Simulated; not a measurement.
# V, a composed functional: a self-consistent calculation at fixed positions

Program: an electronic-structure code (development build), plane waves with its own PAW datasets. The cell is a known structure type with other elements put in, at an estimated volume. It was generated, and needn't be a real material.

## Input

Lengths are in Å, energies in eV and positions fractional. Keys for the starting density, mixing and convergence are left out.

```yaml
crystal:
  lattice:
    - [0.0, 1.911985, 1.911985]
    - [1.911985, 0.0, 1.911985]
    - [1.911985, 1.911985, 0.0]
  atoms:
    - { symbol: V, position: [0.0, 0.0, 0.0], spin: 2.0 }
kpoints:
  mp_grid: { grid: [8, 8, 8], shift: [0, 0, 0] }
magnetization:
  spin_polarized: true
scf:
  occupations: { method: fermi_dirac }
hamiltonian:
  pseudopotentials: { kind: paw }
  xc: { exchange: pbe, correlation: pbe, exx: { coeff: 0.167 } }
basis:
  ecutwfc: 420
```

## Result

- Free energy: -2911.2261 eV per cell, -2911.2261 eV per atom (its zero depends on the PAW datasets)
- Energy extrapolated to zero smearing: -2911.2148 eV per cell
- Valence electrons: 13
- k-points at the start of the run: 29
- Spin: collinear
- Total spin moment of the cell: about 0.1 μB

Electrons near each atom are the smooth valence density's integral over a sphere (radii in Å: V 1.40). The spheres may overlap, only waves up to 11 Å⁻¹ are summed, and the values aren't ionic charges. The spin moments are the program's own, from other spheres that don't overlap.

| Atom | Electrons | Spin moment, μB |
|---|---|---|
| V 1 | 12.38 | 0.10 |

Long-wave Fourier components of the smooth valence density, as its integral over the cell times exp(-iG·r), in electrons:

| h k l | d, Å | Re | Im |
|---|---|---|---|
| 0 0 1 | 2.208 | 6.26 | 0.00 |
| 0 1 0 | 2.208 | 6.26 | 0.00 |
| 1 0 0 | 2.208 | 6.26 | 0.00 |
| 1 1 1 | 2.208 | 6.26 | 0.00 |
| 0 1 1 | 1.912 | 5.30 | 0.00 |
| 1 0 1 | 1.912 | 5.30 | 0.00 |
| 1 1 0 | 1.912 | 5.30 | 0.00 |
| 0 1 -1 | 1.352 | 3.07 | 0.00 |
| 1 0 -1 | 1.352 | 3.07 | 0.00 |
| 1 1 2 | 1.352 | 3.07 | 0.00 |
| 1 2 1 | 1.352 | 3.07 | 0.00 |
| 1 -1 0 | 1.352 | 3.07 | 0.00 |
| 2 1 1 | 1.352 | 3.07 | 0.00 |
| 0 1 2 | 1.153 | 1.96 | 0.00 |

This state isn't known to be the ground state.
